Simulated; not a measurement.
# Ge8Li8, a composed functional: a self-consistent calculation at fixed positions

Program: an electronic-structure code (development build), plane waves with its own PAW datasets. The cell matches entry 4030886 of the Crystallography Open Database, at 1.000 times its volume per atom.

## Input

Lengths are in Å, energies in eV and positions fractional. Keys for the starting density, mixing and convergence are left out.

```yaml
crystal:
  lattice:
    - [0.0, 0.0, 5.784806]
    - [4.88268, -4.88268, 2.892403]
    - [4.88268, 4.88268, -2.892403]
  atoms:
    - { symbol: Ge, position: [0.5556, 0.1592, 0.0556] }
    - { symbol: Ge, position: [0.2148, 0.4444, 0.1592] }
    - { symbol: Ge, position: [0.1592, 0.3408, 0.4444] }
    - { symbol: Ge, position: [0.0, 0.0556, 0.3408] }
    - { symbol: Ge, position: [0.4444, 0.8408, 0.9444] }
    - { symbol: Ge, position: [0.7852, 0.5556, 0.8408] }
    - { symbol: Ge, position: [0.8408, 0.6592, 0.5556] }
    - { symbol: Ge, position: [0.0, 0.9444, 0.6592] }
    - { symbol: Li, position: [0.957, 0.195, 0.957] }
    - { symbol: Li, position: [0.652, 0.543, 0.195] }
    - { symbol: Li, position: [0.695, 0.305, 0.543] }
    - { symbol: Li, position: [0.5, 0.957, 0.305] }
    - { symbol: Li, position: [0.043, 0.805, 0.043] }
    - { symbol: Li, position: [0.348, 0.457, 0.805] }
    - { symbol: Li, position: [0.305, 0.695, 0.457] }
    - { symbol: Li, position: [0.5, 0.043, 0.695] }
kpoints:
  mp_grid: { grid: [4, 3, 3], shift: [0.0, 0.5, 0.5] }
magnetization:
  spin_polarized: false
scf:
  occupations: { method: fermi_dirac }
  lower_state_search: "off"
hamiltonian:
  pseudopotentials: { kind: paw }
  xc: { exchange: { rpw86: 0.65, b88: 0.35 }, correlation: lyp }
basis:
  ecutwfc: 420
```

## Result

- Free energy: -36202.0805 eV per cell, -2262.6300 eV per atom (its zero depends on the PAW datasets)
- Energy extrapolated to zero smearing: -36202.0537 eV per cell
- Valence electrons: 136
- k-points at the start of the run: 19
- Spin: not polarised

Electrons near each atom are the smooth valence density's integral over a sphere (radii in Å: Ge 1.40, Li 1.40). The spheres may overlap, only waves up to 11 Å⁻¹ are summed, and the values aren't ionic charges.

| Atom | Electrons |
|---|---|
| Ge 1 | 13.05 |
| Ge 2 | 13.05 |
| Ge 3 | 13.05 |
| Ge 4 | 13.05 |
| Ge 5 | 13.05 |
| Ge 6 | 13.05 |
| Ge 7 | 13.05 |
| Ge 8 | 13.05 |
| Li 9 | 2.70 |
| Li 10 | 2.70 |
| Li 11 | 2.70 |
| Li 12 | 2.70 |
| Li 13 | 2.70 |
| Li 14 | 2.70 |
| Li 15 | 2.70 |
| Li 16 | 2.70 |

Long-wave Fourier components of the smooth valence density, as its integral over the cell times exp(-iG·r), in electrons:

| h k l | d, Å | Re | Im |
|---|---|---|---|
| 1 0 0 | 4.977 | 15.1 | 0.00 |
| 1 0 -1 | 4.977 | -15.1 | 0.00 |
| 1 1 -1 | 4.977 | -15.1 | 0.00 |
| 1 1 0 | 4.977 | -15.1 | 0.00 |
| 0 1 -1 | 4.883 | 22.7 | 0.00 |
| 0 1 1 | 4.883 | -22.7 | 0.00 |
| 1 0 -2 | 3.486 | -10.8 | 0.00 |
| 1 1 -2 | 3.486 | -51.9 | 0.00 |
| 1 0 1 | 3.486 | -51.9 | 0.00 |
| 1 2 -1 | 3.486 | 10.8 | 0.00 |
| 1 -1 0 | 3.486 | 10.8 | 0.00 |
| 1 -1 -1 | 3.486 | -51.9 | 0.00 |
| 1 1 1 | 3.486 | 10.8 | 0.00 |
| 1 2 0 | 3.486 | 51.9 | 0.00 |

This state isn't known to be the ground state.
